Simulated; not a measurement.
# Ag2Se4Al2, r2SCAN: a self-consistent calculation at fixed positions

Program: an electronic-structure code (development build), plane waves with its own PAW datasets. The cell is strained, with displaced atoms. It was generated, and needn't be a real material.

## Input

Lengths are in Å, energies in eV and positions fractional. Keys for the starting density, mixing and convergence are left out.

```yaml
crystal:
  lattice:
    - [0.025632, 5.874266, 0.002043]
    - [5.885205, 0.025632, 0.011255]
    - [2.945262, 2.948106, -5.409514]
  atoms:
    - { symbol: Ag, position: [0.002718, 0.01283, 0.984057] }
    - { symbol: Ag, position: [0.772173, 0.22414, 0.522766] }
    - { symbol: Se, position: [0.380945, 0.394708, 0.774254] }
    - { symbol: Se, position: [0.610721, 0.084082, 0.285137] }
    - { symbol: Se, position: [0.853404, 0.886638, 0.749351] }
    - { symbol: Se, position: [0.143536, 0.636206, 0.267421] }
    - { symbol: Al, position: [0.495792, 0.450165, 0.026451] }
    - { symbol: Al, position: [0.260747, 0.773214, 0.503981] }
kpoints:
  mp_grid: { grid: [4, 4, 4], shift: [0.5, 0.0, 0.5] }
magnetization:
  spin_polarized: false
scf:
  occupations: { method: fermi_dirac }
  lower_state_search: "off"
hamiltonian:
  pseudopotentials: { kind: paw }
  xc: r2scan
basis:
  ecutwfc: 500
```

## Result

- Free energy: -38205.0067 eV per cell, -4775.6258 eV per atom (its zero depends on the PAW datasets)
- Energy extrapolated to zero smearing: -38205.0067 eV per cell
- Valence electrons: 108
- k-points at the start of the run: 32
- Spin: not polarised

Electrons near each atom are the smooth valence density's integral over a sphere (radii in Å: Ag 1.40, Se 1.40, Al 1.40). The spheres may overlap, only waves up to 11 Å⁻¹ are summed, and the values aren't ionic charges.

| Atom | Electrons |
|---|---|
| Ag 1 | 18.20 |
| Ag 2 | 18.43 |
| Se 3 | 15.26 |
| Se 4 | 15.35 |
| Se 5 | 15.52 |
| Se 6 | 15.16 |
| Al 7 | 2.11 |
| Al 8 | 2.26 |

Long-wave Fourier components of the smooth valence density, as the integral over the cell of the density times exp(-iG·r), in electrons:

| h k l | d, Å | Re | Im |
|---|---|---|---|
| 0 0 1 | 5.416 | -2.46 | 4.07 |
| 0 1 0 | 5.179 | 20.1 | -12.3 |
| 1 0 0 | 5.165 | 13.1 | 13.8 |
| 0 1 1 | 5.163 | 13.8 | 11.0 |
| 1 0 1 | 5.162 | 6.22 | -14.6 |
| 1 1 1 | 4.176 | 0.14 | 3.32 |
| 1 -1 0 | 4.139 | 0.49 | 11.6 |
| 1 1 0 | 3.312 | 27.4 | 44.4 |
| 1 1 2 | 3.302 | 17.5 | -46.3 |
| 1 -1 1 | 3.292 | 31.1 | 41.2 |
| 1 -1 -1 | 3.285 | 34.3 | -48.2 |
| 0 1 -1 | 3.083 | 3.29 | 11.0 |
| 1 0 -1 | 3.077 | 15.4 | -16.0 |
| 1 0 2 | 3.075 | 20.9 | 9.50 |

This state isn't known to be the ground state.
